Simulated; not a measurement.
# S2Au3Cs, HSE06: a self-consistent calculation at fixed positions

Program: an electronic-structure code (development build), plane waves with its own PAW datasets. The cell is strained, with displaced atoms. It was generated, and needn't be a real material.

## Input

Lengths are in Å, energies in eV and positions fractional. Keys for the starting density, mixing and convergence are left out.

```yaml
crystal:
  lattice:
    - [6.270283, -0.440554, -0.102006]
    - [-3.516672, 5.526213, 0.1232]
    - [-0.083687, 0.068395, 5.224591]
  atoms:
    - { symbol: S, position: [0.671531, 0.331878, 0.304991] }
    - { symbol: S, position: [0.328579, 0.676141, 0.708735] }
    - { symbol: Au, position: [0.509885, 0.986413, 0.005289] }
    - { symbol: Au, position: [0.997838, 0.505408, 0.002744] }
    - { symbol: Au, position: [0.486294, 0.508055, 0.993747] }
    - { symbol: Cs, position: [0.026483, 0.98945, 0.507478] }
kpoints:
  mp_grid: { grid: [3, 2, 2], shift: [0, 0, 0] }
magnetization:
  spin_polarized: false
scf:
  occupations: { method: gaussian, width: 0.2697 }
hamiltonian:
  pseudopotentials: { kind: paw }
  xc: hse06
basis:
  ecutwfc: 420
```

## Result

The hybrid ran on the mesh above. Its free energy and density were then corrected to a 4×4×4 mesh, by adding the change that a PBE run showed between the two meshes.

- Free energy: -46940.3491 eV per cell, -7823.3915 eV per atom (its zero depends on the PAW datasets)
- Valence electrons: 78
- k-points at the start of the run: 8
- Spin: not polarised

Electrons near each atom are the smooth valence density's integral over a sphere (radii in Å: S 1.32, Au 1.40, Cs 1.40). The spheres may overlap, only waves up to 11 Å⁻¹ are summed, and the values aren't ionic charges.

| Atom | Electrons |
|---|---|
| S 1 | 5.39 |
| S 2 | 5.59 |
| Au 3 | 17.95 |
| Au 4 | 18.03 |
| Au 5 | 17.83 |
| Cs 6 | 6.69 |

Long-wave Fourier components of the smooth valence density, as the integral over the cell of the density times exp(-iG·r), in electrons:

| h k l | d, Å | Re | Im |
|---|---|---|---|
| 1 -1 0 | 5.720 | -15.6 | 2.26 |
| 0 1 0 | 5.265 | -14.5 | 3.22 |
| 0 0 1 | 5.221 | 39.3 | 0.21 |
| 1 0 0 | 5.053 | -14.3 | -1.11 |
| 1 -1 -1 | 3.935 | -11.5 | 3.41 |
| 1 -1 1 | 3.782 | -22.5 | 5.80 |
| 0 1 1 | 3.751 | -23.0 | 1.86 |
| 0 1 -1 | 3.665 | -11.1 | 2.72 |
| 1 0 -1 | 3.655 | -22.4 | 0.45 |
| 1 0 1 | 3.608 | -10.7 | 0.11 |
| 1 -2 0 | 3.260 | -2.89 | 0.86 |
| 2 -1 0 | 3.110 | -3.69 | -7.03 |
| 1 1 0 | 2.888 | -3.88 | -0.02 |
| 2 -2 0 | 2.860 | 33.3 | -0.43 |

This state isn't known to be the ground state.
